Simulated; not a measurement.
# Hg2Br2S2Cl, PBE with spin-orbit coupling: a self-consistent calculation at fixed positions

Program: an electronic-structure code (development build), plane waves with its own PAW datasets. The cell is a crystal's, with a point defect. It was generated, and needn't be a real material.

## Input

Lengths are in Å, energies in eV and positions fractional. Keys for the starting density, mixing and convergence are left out.

```yaml
crystal:
  lattice:
    - [6.709336, 0.003862, -0.042785]
    - [0.002647, 4.649972, -0.028054]
    - [-0.277841, -0.0574, 9.271984]
  atoms:
    - { symbol: Hg, position: [0.0497, 0.223224, 0.194829] }
    - { symbol: Hg, position: [0.955879, 0.778383, 0.794529] }
    - { symbol: Br, position: [0.725415, 0.22736, 0.017408] }
    - { symbol: Br, position: [0.302141, 0.766404, 0.975984] }
    - { symbol: S, position: [0.315905, 0.288005, 0.381666] }
    - { symbol: S, position: [0.623685, 0.691849, 0.665357] }
    - { symbol: Cl, position: [0.291527, 0.175642, 0.665728] }
kpoints:
  mp_grid: { grid: [3, 4, 2], shift: [0.5, 0.0, 0.5] }
magnetization:
  noncollinear: true
  spin_orbit: true
scf:
  occupations: { method: fermi_dirac }
hamiltonian:
  pseudopotentials: { kind: paw_fr }
  xc: pbe
basis:
  ecutwfc: 420
```

## Result

- Free energy: -36156.7036 eV per cell, -5165.2434 eV per atom (its zero depends on the PAW datasets)
- Energy extrapolated to zero smearing: -36156.5413 eV per cell
- Valence electrons: 73
- k-points at the start of the run: 12
- Spin: spinor wavefunctions, with every site's spin moment under 0.01 μB

Electrons near each atom are the smooth valence density's integral over a sphere (radii in Å: Hg 1.40, Br 1.40, S 1.32, Cl 1.28). The spheres may overlap, only waves up to 11 Å⁻¹ are summed, and the values aren't ionic charges.

| Atom | Electrons |
|---|---|
| Hg 1 | 18.43 |
| Hg 2 | 18.37 |
| Br 3 | 5.93 |
| Br 4 | 5.89 |
| S 5 | 4.90 |
| S 6 | 4.86 |
| Cl 7 | 5.95 |

Long-wave Fourier components of the smooth valence density, as its integral over the cell times exp(-iG·r), in electrons:

| h k l | d, Å | Re | Im |
|---|---|---|---|
| 0 0 1 | 9.270 | 14.1 | 7.31 |
| 1 0 0 | 6.705 | 24.1 | -7.30 |
| 1 0 -1 | 5.529 | 20.3 | 6.53 |
| 1 0 1 | 5.341 | 2.24 | 1.52 |
| 0 1 0 | 4.650 | 6.60 | -4.71 |
| 0 0 2 | 4.635 | -20.8 | -5.35 |
| 0 1 -1 | 4.177 | 34.6 | 0.62 |
| 0 1 1 | 4.136 | -28.6 | 3.53 |
| 1 0 -2 | 3.879 | -21.6 | 0.94 |
| 1 1 0 | 3.822 | -4.70 | -2.50 |
| 1 -1 0 | 3.820 | 15.2 | -1.42 |
| 1 0 2 | 3.749 | -23.9 | 1.06 |
| 1 1 -1 | 3.572 | 32.1 | 1.46 |
| 1 -1 -1 | 3.545 | -33.1 | -0.26 |

A later search on this cell and these settings reached a state 31 meV per atom lower, so the state above isn't the ground state.
